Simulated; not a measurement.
# C2N2Br2H10, r2SCAN: a self-consistent calculation at fixed positions

Program: an electronic-structure code (development build), plane waves with its own PAW datasets. The cell is strained, with displaced atoms. It was generated, and needn't be a real material.

## Input

Lengths are in Å, energies in eV and positions fractional. Keys for the starting density, mixing and convergence are left out.

```yaml
crystal:
  lattice:
    - [-0.031522, 4.932337, -0.110736]
    - [6.95582, -2.516315, -0.001111]
    - [0.90162, 0.10357, -4.78684]
  atoms:
    - { symbol: C, position: [0.469334, 0.949261, 0.648515] }
    - { symbol: C, position: [0.529652, 0.056809, 0.349108] }
    - { symbol: "N", position: [0.372101, 0.747006, 0.630158] }
    - { symbol: "N", position: [0.626915, 0.253543, 0.363375] }
    - { symbol: Br, position: [0.145932, 0.298434, 0.81892] }
    - { symbol: Br, position: [0.845542, 0.699878, 0.170801] }
    - { symbol: H, position: [0.643896, 0.963901, 0.758258] }
    - { symbol: H, position: [0.685599, 0.044751, 0.242147] }
    - { symbol: H, position: [0.344579, 0.034358, 0.250351] }
    - { symbol: H, position: [0.312674, 0.958129, 0.755253] }
    - { symbol: H, position: [0.334273, 0.676753, 0.839234] }
    - { symbol: H, position: [0.666931, 0.330206, 0.164051] }
    - { symbol: H, position: [0.524885, 0.712468, 0.525494] }
    - { symbol: H, position: [0.808149, 0.293568, 0.478196] }
    - { symbol: H, position: [0.480305, 0.281509, 0.479262] }
    - { symbol: H, position: [0.187713, 0.714051, 0.534095] }
kpoints:
  mp_grid: { grid: [4, 3, 4], shift: [0.0, 0.5, 0.5] }
magnetization:
  spin_polarized: false
scf:
  occupations: { method: fermi_dirac, width: 0.0108 }
  lower_state_search: "off"
hamiltonian:
  pseudopotentials: { kind: paw }
  xc: r2scan
basis:
  ecutwfc: 500
```

## Result

- Free energy: -7022.3465 eV per cell, -438.8967 eV per atom (its zero depends on the PAW datasets)
- Energy extrapolated to zero smearing: -7022.3465 eV per cell
- Valence electrons: 42
- k-points at the start of the run: 24
- Spin: not polarised

Electrons near each atom are the smooth valence density's integral over a sphere (radii in Å: C 1.06, N 1.02, Br 1.40, H 0.66). The spheres may overlap, only waves up to 11 Å⁻¹ are summed, and the values aren't ionic charges.

| Atom | Electrons |
|---|---|
| C 1 | 5.15 |
| C 2 | 5.23 |
| N 3 | 5.77 |
| N 4 | 5.85 |
| Br 5 | 6.12 |
| Br 6 | 6.12 |
| H 7 | 0.98 |
| H 8 | 1.09 |
| H 9 | 0.97 |
| H 10 | 1.11 |
| H 11 | 0.90 |
| H 12 | 0.95 |
| H 13 | 0.95 |
| H 14 | 0.88 |
| H 15 | 1.00 |
| H 16 | 0.96 |

Long-wave Fourier components of the smooth valence density, as its integral over the cell times exp(-iG·r), in electrons:

| h k l | d, Å | Re | Im |
|---|---|---|---|
| 0 1 0 | 6.809 | 4.74 | -0.14 |
| 0 0 1 | 4.776 | -6.90 | 0.07 |
| 1 -1 0 | 4.667 | -9.59 | -0.15 |
| 1 0 0 | 4.602 | -9.40 | 0.11 |
| 0 1 1 | 4.323 | -6.10 | 0.26 |
| 0 1 -1 | 3.596 | -1.06 | 0.14 |
| 1 0 1 | 3.508 | 20.6 | 0.63 |
| 0 2 0 | 3.404 | -9.29 | -0.16 |
| 1 -1 -1 | 3.377 | 19.6 | 0.03 |
| 1 -2 0 | 3.376 | -5.18 | -0.29 |
| 1 1 0 | 3.303 | -4.73 | -0.21 |
| 1 -1 1 | 3.300 | -1.94 | -0.08 |
| 1 0 -1 | 3.148 | -2.09 | 0.04 |
| 0 2 1 | 3.067 | -3.70 | -0.07 |

This state isn't known to be the ground state.
